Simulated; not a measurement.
# C4N8Hg4, r2SCAN: a self-consistent calculation at fixed positions

Program: an electronic-structure code (development build), plane waves with its own PAW datasets. The cell is a slab in vacuum. It was generated, and needn't be a real material.

## Input

Lengths are in Å, energies in eV and positions fractional. Keys for the starting density, mixing and convergence are left out.

```yaml
crystal:
  lattice:
    - [6.996199, 0.0, 0.0]
    - [0.136823, 5.632116, 0.0]
    - [0.0, 0.0, 13.810731]
  atoms:
    - { symbol: C, position: [0.122926, 0.087789, 0.338096] }
    - { symbol: C, position: [0.62801, 0.199165, 0.355221] }
    - { symbol: C, position: [0.880219, 0.444429, 0.124686] }
    - { symbol: C, position: [0.378573, 0.319707, 0.109831] }
    - { symbol: "N", position: [0.131069, 0.83393, 0.332223] }
    - { symbol: "N", position: [0.629653, 0.453472, 0.362991] }
    - { symbol: "N", position: [0.876173, 0.679895, 0.131777] }
    - { symbol: "N", position: [0.373128, 0.079136, 0.099644] }
    - { symbol: "N", position: [0.129079, 0.266448, 0.371388] }
    - { symbol: "N", position: [0.621418, 0.015777, 0.326684] }
    - { symbol: "N", position: [0.88138, 0.24111, 0.095824] }
    - { symbol: "N", position: [0.376905, 0.510726, 0.139839] }
    - { symbol: Hg, position: [0.138996, 0.876689, 0.119658] }
    - { symbol: Hg, position: [0.632657, 0.890678, 0.114527] }
    - { symbol: Hg, position: [0.871964, 0.649074, 0.344318] }
    - { symbol: Hg, position: [0.365734, 0.623592, 0.349801] }
kpoints:
  mp_grid: { grid: [3, 3, 1], shift: [0.0, 0.0, 0.0] }
magnetization:
  spin_polarized: false
scf:
  occupations: { method: gaussian, width: 0.0156 }
  lower_state_search: "off"
hamiltonian:
  pseudopotentials: { kind: paw }
  xc: r2scan
basis:
  ecutwfc: 500
```

## Result

- Free energy: -59386.0742 eV per cell, -3711.6296 eV per atom (its zero depends on the PAW datasets)
- Energy extrapolated to zero smearing: -59386.0742 eV per cell
- Valence electrons: 136
- k-points at the start of the run: 5
- Spin: not polarised

Electrons near each atom are the smooth valence density's integral over a sphere (radii in Å: C 1.06, N 1.02, Hg 1.40). The spheres may overlap, only waves up to 11 Å⁻¹ are summed, and the values aren't ionic charges.

| Atom | Electrons |
|---|---|
| C 1 | 5.12 |
| C 2 | 5.11 |
| C 3 | 4.96 |
| C 4 | 5.08 |
| N 5 | 5.09 |
| N 6 | 5.07 |
| N 7 | 5.21 |
| N 8 | 5.19 |
| N 9 | 5.47 |
| N 10 | 5.48 |
| N 11 | 5.22 |
| N 12 | 5.38 |
| Hg 13 | 18.59 |
| Hg 14 | 18.62 |
| Hg 15 | 18.62 |
| Hg 16 | 18.70 |

Long-wave Fourier components of the smooth valence density, as the integral over the cell of the density times exp(-iG·r), in electrons:

| h k l | d, Å | Re | Im |
|---|---|---|---|
| 0 0 1 | 13.811 | 11.1 | -98.5 |
| 1 0 0 | 6.994 | 0.04 | -1.22 |
| 0 0 2 | 6.905 | -14.7 | -3.35 |
| 1 0 1 | 6.240 | -1.31 | -0.01 |
| 1 0 -1 | 6.240 | 0.55 | 1.03 |
| 0 1 0 | 5.632 | 2.20 | 35.1 |
| 0 1 1 | 5.215 | 52.6 | 2.71 |
| 0 1 -1 | 5.215 | -2.48 | 0.38 |
| 1 0 2 | 4.914 | -1.21 | 0.42 |
| 1 0 -2 | 4.914 | -1.46 | -0.20 |
| 0 0 3 | 4.604 | 20.0 | -57.6 |
| 1 1 0 | 4.440 | -0.01 | 3.15 |
| 0 1 2 | 4.364 | 7.00 | -41.5 |
| 0 1 -2 | 4.364 | 7.09 | 23.2 |

This state isn't known to be the ground state.
